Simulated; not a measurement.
# Cu2Se2Fe2O2, PBE +U: a self-consistent calculation at fixed positions

Program: an electronic-structure code (development build), plane waves with its own PAW datasets. The cell is a known structure type with other elements put in, then strained and with its atoms displaced. It was generated, and needn't be a real material.

## Input

Lengths are in Å, energies in eV and positions fractional. Keys for the starting density, mixing and convergence are left out.

```yaml
crystal:
  lattice:
    - [3.844475, -0.015143, -0.003274]
    - [-0.015143, 3.882712, -0.029067]
    - [-0.007405, -0.065749, 8.627495]
  atoms:
    - { symbol: Cu, position: [0.723946, 0.222245, 0.483354] }
    - { symbol: Cu, position: [0.19873, 0.733589, 0.496392] }
    - { symbol: Se, position: [0.241704, 0.263863, 0.339381] }
    - { symbol: Se, position: [0.756367, 0.783102, 0.652657] }
    - { symbol: Fe, position: [0.281885, 0.759401, 0.004188] }
    - { symbol: Fe, position: [0.721596, 0.251809, 0.005074] }
    - { symbol: O, position: [0.254617, 0.226516, 0.921538] }
    - { symbol: O, position: [0.764767, 0.766387, 0.07766] }
kpoints:
  mp_grid: { grid: [5, 5, 2], shift: [0.5, 0.0, 0.0] }
magnetization:
  spin_polarized: true
scf:
  occupations: { method: fermi_dirac }
hamiltonian:
  pseudopotentials: { kind: paw }
  xc: pbe
  hubbard:
    projectors: all-electron-ortho-atomic
    sites:
      - { species: Cu, l: d, u: 5.26, j: 0.84 }
      - { species: Fe, l: d, u: 5.03, j: 0.83 }
basis:
  ecutwfc: 420
```

## Result

- Free energy: -34278.0189 eV per cell, -4284.7524 eV per atom (its zero depends on the PAW datasets)
- Energy extrapolated to zero smearing: -34277.9507 eV per cell
- Valence electrons: 114
- k-points at the start of the run: 26
- Spin: collinear
- Total spin moment of the cell: about 0.0 μB

Electrons near each atom are the smooth valence density's integral over a sphere (radii in Å: Cu 1.40, Se 1.40, Fe 1.40, O 0.95). The spheres may overlap, only waves up to 11 Å⁻¹ are summed, and the values aren't ionic charges. The spin moments are the program's own, from other spheres that don't overlap.

| Atom | Electrons | Spin moment, μB |
|---|---|---|
| Cu 1 | 18.98 | 0.00 |
| Cu 2 | 19.01 | 0.00 |
| Se 3 | 15.21 | 0.01 |
| Se 4 | 15.17 | 0.00 |
| Fe 5 | 15.64 | -3.23 |
| Fe 6 | 15.58 | 3.22 |
| O 7 | 5.68 | 0.00 |
| O 8 | 5.70 | 0.00 |

Long-wave Fourier components of the smooth valence density, as its integral over the cell times exp(-iG·r), in electrons:

| h k l | d, Å | Re | Im |
|---|---|---|---|
| 0 0 1 | 8.627 | -12.7 | -3.59 |
| 0 0 2 | 4.313 | 54.6 | 2.17 |
| 0 1 0 | 3.882 | 4.52 | -0.07 |
| 1 0 0 | 3.844 | -0.88 | 0.63 |
| 0 1 -1 | 3.561 | 16.0 | -3.32 |
| 0 1 1 | 3.520 | -16.5 | 2.12 |
| 1 0 -1 | 3.514 | 6.41 | -0.84 |
| 1 0 1 | 3.509 | -21.1 | -1.11 |
| 0 1 -2 | 2.908 | -27.0 | 3.84 |
| 0 0 3 | 2.876 | 15.5 | -5.74 |
| 1 0 -2 | 2.873 | -26.6 | 1.68 |
| 1 0 2 | 2.867 | 22.3 | 0.90 |
| 0 1 2 | 2.864 | 30.2 | -0.80 |
| 1 -1 0 | 2.743 | -20.2 | -0.98 |

This state isn't known to be the ground state.
